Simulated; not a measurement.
# Ni4CoZn, revPBE +U with spin-orbit coupling: a self-consistent calculation at fixed positions

Program: an electronic-structure code (development build), plane waves with its own PAW datasets. The cell is a known structure type with other elements put in, at an estimated volume. It was generated, and needn't be a real material.

## Input

Lengths are in Å, energies in eV and positions fractional. Keys for the starting density, mixing and convergence are left out.

```yaml
crystal:
  lattice:
    - [0.0, 3.27322, 3.27322]
    - [3.27322, 0.0, 3.27322]
    - [3.27322, 3.27322, 0.0]
  atoms:
    - { symbol: Ni, position: [0.625, 0.625, 0.625], spin: 2, spin_axis: [0.25674, 0.58945, -0.76592] }
    - { symbol: Ni, position: [0.125, 0.625, 0.625], spin: 2, spin_axis: [0.25674, 0.58945, -0.76592] }
    - { symbol: Ni, position: [0.625, 0.625, 0.125], spin: 2, spin_axis: [0.25674, 0.58945, -0.76592] }
    - { symbol: Ni, position: [0.625, 0.125, 0.625], spin: 2, spin_axis: [0.25674, 0.58945, -0.76592] }
    - { symbol: Co, position: [0.0, 0.0, 0.0], spin: 3, spin_axis: [0.25674, 0.58945, -0.76592] }
    - { symbol: Zn, position: [0.25, 0.25, 0.25] }
kpoints:
  mp_grid: { grid: [5, 5, 5], shift: [0.0, 0.0, 0.0] }
magnetization:
  noncollinear: true
  spin_orbit: true
scf:
  occupations: { method: fermi_dirac }
hamiltonian:
  pseudopotentials: { kind: paw_fr }
  xc: revpbe
  hubbard:
    projectors: all-electron-ortho-atomic
    sites:
      - { species: Co, l: d, u: 3.76, j: 1.0 }
      - { species: Ni, l: d, u: 1.96, j: 0.82 }
basis:
  ecutwfc: 420
```

## Result

- Free energy: -31823.5398 eV per cell, -5303.9233 eV per atom (its zero depends on the PAW datasets)
- Energy extrapolated to zero smearing: -31823.4701 eV per cell
- Valence electrons: 101
- k-points at the start of the run: 125
- Spin: spinor wavefunctions
- Total spin moment of the cell: about (1.8, 2.1, -2.4) μB

Electrons near each atom are the smooth valence density's integral over a sphere (radii in Å: Ni 1.38, Co 1.39, Zn 1.40). The spheres may overlap, only waves up to 11 Å⁻¹ are summed, and the values aren't ionic charges. The spin moments are the program's own, under a smooth weight round each atom that overlaps its neighbours', so an atom can show some of a neighbour's spin and they needn't add up to the total.

| Atom | Electrons | Spin moment (x, y, z), μB |
|---|---|---|
| Ni 1 | 18.07 | 0.24, 0.28, -0.31 |
| Ni 2 | 18.07 | 0.24, 0.28, -0.31 |
| Ni 3 | 18.07 | 0.24, 0.28, -0.32 |
| Ni 4 | 18.07 | 0.24, 0.28, -0.31 |
| Co 5 | 16.34 | 0.84, 0.99, -1.09 |
| Zn 6 | 11.32 | 0.00, 0.00, 0.00 |

Eigenvalues of the Hubbard occupation matrices (spin and orbital together):

- Ni 1 3d: 0.76 0.77 0.89 0.90 0.91 0.92 0.94 0.94 0.95 0.95
- Ni 2 3d: 0.76 0.77 0.89 0.90 0.91 0.92 0.94 0.94 0.95 0.95
- Ni 3 3d: 0.76 0.78 0.89 0.89 0.91 0.93 0.94 0.95 0.95 0.95
- Ni 4 3d: 0.76 0.77 0.89 0.90 0.91 0.92 0.94 0.95 0.95 0.95
- Co 5 3d: 0.07 0.07 0.91 0.92 0.93 0.96 0.96 0.96 0.98 0.98

Long-wave Fourier components of the smooth valence density, as its integral over the cell times exp(-iG·r), in electrons:

| h k l | d, Å | Re | Im |
|---|---|---|---|
| 0 0 1 | 3.780 | -7.29 | 11.8 |
| 0 1 0 | 3.780 | -7.28 | 11.8 |
| 1 0 0 | 3.780 | -7.28 | 11.8 |
| 1 1 1 | 3.780 | -7.28 | -11.8 |
| 0 1 1 | 3.273 | 4.28 | 0.01 |
| 1 0 1 | 3.273 | 4.29 | 0.01 |
| 1 1 0 | 3.273 | 4.29 | -0.01 |
| 0 1 -1 | 2.314 | 17.8 | 0.00 |
| 1 0 -1 | 2.314 | 17.8 | 0.00 |
| 1 1 2 | 2.314 | 17.8 | 0.00 |
| 1 2 1 | 2.314 | 17.9 | 0.00 |
| 1 -1 0 | 2.314 | 17.9 | 0.00 |
| 2 1 1 | 2.314 | 17.9 | 0.00 |
| 0 1 2 | 1.974 | 24.1 | 20.9 |

This state isn't known to be the ground state.
